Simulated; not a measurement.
# Al2Tm, PBE: a self-consistent calculation at fixed positions

Program: an electronic-structure code (development build), plane waves with its own PAW datasets. The cell is a known structure type with other elements put in, at an estimated volume. It was generated, and needn't be a real material.

## Input

Lengths are in Å, energies in eV and positions fractional. Keys for the starting density, mixing and convergence are left out.

```yaml
crystal:
  lattice:
    - [4.264328, 0.0, 0.0]
    - [-2.132164, 3.693017, 0.0]
    - [0.0, 0.0, 4.044697]
  atoms:
    - { symbol: Al, position: [0.3333, 0.6667, 0.5] }
    - { symbol: Al, position: [0.6666, 0.3333, 0.5] }
    - { symbol: Tm, position: [0.0, 0.0, 0.0] }
kpoints:
  mp_grid: { grid: [5, 5, 5], shift: [0.0, 0.0, 0.5] }
magnetization:
  spin_polarized: false
scf:
  occupations: { method: fermi_dirac, width: 0.0399 }
  lower_state_search: "off"
hamiltonian:
  pseudopotentials: { kind: paw }
  xc: pbe
basis:
  ecutwfc: 420
```

## Result

- Free energy: -13987.0030 eV per cell, -4662.3343 eV per atom (its zero depends on the PAW datasets)
- Energy extrapolated to zero smearing: -13986.9535 eV per cell
- Valence electrons: 29
- k-points at the start of the run: 27
- Spin: not polarised

Electrons near each atom are the smooth valence density's integral over a sphere (radii in Å: Al 1.40, Tm 1.40). The spheres may overlap, only waves up to 11 Å⁻¹ are summed, and the values aren't ionic charges.

| Atom | Electrons |
|---|---|
| Al 1 | 2.32 |
| Al 2 | 2.32 |
| Tm 3 | 20.83 |

Long-wave Fourier components of the smooth valence density, as its integral over the cell times exp(-iG·r), in electrons:

| h k l | d, Å | Re | Im |
|---|---|---|---|
| 0 0 1 | 4.045 | 15.7 | 0.00 |
| 0 1 0 | 3.693 | 16.5 | 0.00 |
| 1 0 0 | 3.693 | 16.5 | 0.00 |
| 1 -1 0 | 3.693 | 16.5 | 0.00 |
| 0 1 1 | 2.727 | 15.1 | 0.00 |
| 0 1 -1 | 2.727 | 15.1 | 0.00 |
| 1 0 1 | 2.727 | 15.1 | 0.00 |
| 1 0 -1 | 2.727 | 15.1 | 0.00 |
| 1 -1 1 | 2.727 | 15.1 | 0.00 |
| 1 -1 -1 | 2.727 | 15.1 | 0.00 |
| 1 1 0 | 2.132 | 12.1 | 0.00 |
| 1 -2 0 | 2.132 | 12.1 | 0.00 |
| 2 -1 0 | 2.132 | 12.1 | 0.00 |
| 0 0 2 | 2.022 | 11.7 | 0.00 |

This state isn't known to be the ground state.
